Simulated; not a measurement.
# PdAu2, r2SCAN with spin-orbit coupling: a self-consistent calculation at fixed positions

Program: an electronic-structure code (development build), plane waves with its own PAW datasets. The cell is a known structure type with other elements put in, then strained and with its atoms displaced. It was generated, and needn't be a real material.

## Input

Lengths are in Å, energies in eV and positions fractional. Keys for the starting density, mixing and convergence are left out.

```yaml
crystal:
  lattice:
    - [4.235818, 0.139935, 0.009477]
    - [0.139935, 4.252298, 0.071829]
    - [0.006243, 0.047318, 2.643499]
  atoms:
    - { symbol: Pd, position: [0.941028, 0.011523, 0.008632] }
    - { symbol: Au, position: [0.970377, 0.508254, 0.488116] }
    - { symbol: Au, position: [0.505714, 0.001555, 0.478915] }
kpoints:
  mp_grid: { grid: [4, 4, 7], shift: [0.0, 0.5, 0.0] }
magnetization:
  noncollinear: true
  spin_orbit: true
scf:
  occupations: { method: fermi_dirac }
hamiltonian:
  pseudopotentials: { kind: paw_fr }
  xc: r2scan
basis:
  ecutwfc: 500
```

## Result

- Free energy: -33252.4392 eV per cell, -11084.1464 eV per atom (its zero depends on the PAW datasets)
- Energy extrapolated to zero smearing: -33252.4143 eV per cell
- Valence electrons: 56
- k-points at the start of the run: 56
- Spin: spinor wavefunctions, with every site's spin moment under 0.01 μB

Electrons near each atom are the smooth valence density's integral over a sphere (radii in Å: Pd 1.40, Au 1.40). The spheres may overlap, only waves up to 11 Å⁻¹ are summed, and the values aren't ionic charges.

| Atom | Electrons |
|---|---|
| Pd 1 | 18.37 |
| Au 2 | 18.27 |
| Au 3 | 18.44 |

Long-wave Fourier components of the smooth valence density, as its integral over the cell times exp(-iG·r), in electrons:

| h k l | d, Å | Re | Im |
|---|---|---|---|
| 0 1 0 | 4.243 | 14.2 | -0.41 |
| 1 0 0 | 4.229 | 13.0 | 8.41 |
| 1 1 0 | 3.099 | -12.5 | 2.46 |
| 1 -1 0 | 2.901 | -12.1 | 2.49 |
| 0 0 1 | 2.642 | -10.2 | -2.71 |
| 0 1 1 | 2.279 | 8.86 | -1.98 |
| 1 0 1 | 2.244 | 8.53 | 1.33 |
| 1 0 -1 | 2.238 | 7.85 | 1.22 |
| 0 1 -1 | 2.209 | 8.56 | -0.02 |
| 0 2 0 | 2.122 | 23.4 | -2.12 |
| 2 0 0 | 2.115 | 20.8 | 7.67 |
| 1 1 1 | 2.038 | 21.8 | 4.00 |
| 1 1 -1 | 1.984 | 20.7 | 1.72 |
| 1 -1 -1 | 1.975 | 20.1 | 3.50 |

This state isn't known to be the ground state.
